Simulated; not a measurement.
# Hg4I4Se4, PBE: a self-consistent calculation at fixed positions

Program: an electronic-structure code (development build), plane waves with its own PAW datasets. The cell is a known structure type with other elements put in, at an estimated volume. It was generated, and needn't be a real material.

## Input

Lengths are in Å, energies in eV and positions fractional. Keys for the starting density, mixing and convergence are left out.

```yaml
crystal:
  lattice:
    - [8.352477, 0.0, 0.0]
    - [0.0, 10.020997, 0.0]
    - [0.0, 0.0, 4.087382]
  atoms:
    - { symbol: Hg, position: [0.13, 0.127, 0.25] }
    - { symbol: Hg, position: [0.87, 0.873, 0.75] }
    - { symbol: Hg, position: [0.63, 0.373, 0.25] }
    - { symbol: Hg, position: [0.37, 0.627, 0.75] }
    - { symbol: I, position: [0.48, 0.82, 0.25] }
    - { symbol: I, position: [0.52, 0.18, 0.75] }
    - { symbol: I, position: [0.98, 0.68, 0.25] }
    - { symbol: I, position: [0.02, 0.32, 0.75] }
    - { symbol: Se, position: [0.825, 0.04, 0.25] }
    - { symbol: Se, position: [0.175, 0.96, 0.75] }
    - { symbol: Se, position: [0.325, 0.46, 0.25] }
    - { symbol: Se, position: [0.675, 0.54, 0.75] }
kpoints:
  mp_grid: { grid: [2, 2, 5], shift: [0.5, 0.5, 0.0] }
magnetization:
  spin_polarized: false
scf:
  occupations: { method: gaussian, width: 0.0454 }
  lower_state_search: "off"
hamiltonian:
  pseudopotentials: { kind: paw }
  xc: pbe
basis:
  ecutwfc: 420
```

## Result

- Free energy: -107178.9545 eV per cell, -8931.5795 eV per atom (its zero depends on the PAW datasets)
- Energy extrapolated to zero smearing: -107178.9355 eV per cell
- Valence electrons: 212
- k-points at the start of the run: 3
- Spin: not polarised

Electrons near each atom are the smooth valence density's integral over a sphere (radii in Å: Hg 1.40, I 1.40, Se 1.40). The spheres may overlap, only waves up to 11 Å⁻¹ are summed, and the values aren't ionic charges.

| Atom | Electrons |
|---|---|
| Hg 1 | 18.57 |
| Hg 2 | 18.57 |
| Hg 3 | 18.57 |
| Hg 4 | 18.57 |
| I 5 | 15.02 |
| I 6 | 15.02 |
| I 7 | 15.02 |
| I 8 | 15.02 |
| Se 9 | 14.88 |
| Se 10 | 14.88 |
| Se 11 | 14.88 |
| Se 12 | 14.88 |

Long-wave Fourier components of the smooth valence density, as its integral over the cell times exp(-iG·r), in electrons:

| h k l | d, Å | Re | Im |
|---|---|---|---|
| 1 1 0 | 6.416 | 34.3 | 0.00 |
| 1 -1 0 | 6.416 | 34.3 | 0.00 |
| 0 2 0 | 5.011 | 11.2 | 0.00 |
| 1 2 0 | 4.297 | -18.1 | 0.00 |
| 1 -2 0 | 4.297 | 18.1 | 0.00 |
| 2 0 0 | 4.176 | 15.0 | 0.00 |
| 2 1 0 | 3.855 | -43.1 | 0.00 |
| 2 -1 0 | 3.855 | 43.1 | 0.00 |
| 0 1 1 | 3.785 | -10.6 | 0.00 |
| 0 1 -1 | 3.785 | 10.6 | 0.00 |
| 1 1 1 | 3.447 | 10.1 | 0.00 |
| 1 1 -1 | 3.447 | -10.1 | 0.00 |
| 1 -1 1 | 3.447 | 10.1 | 0.00 |
| 1 -1 -1 | 3.447 | -10.1 | 0.00 |

This state isn't known to be the ground state.
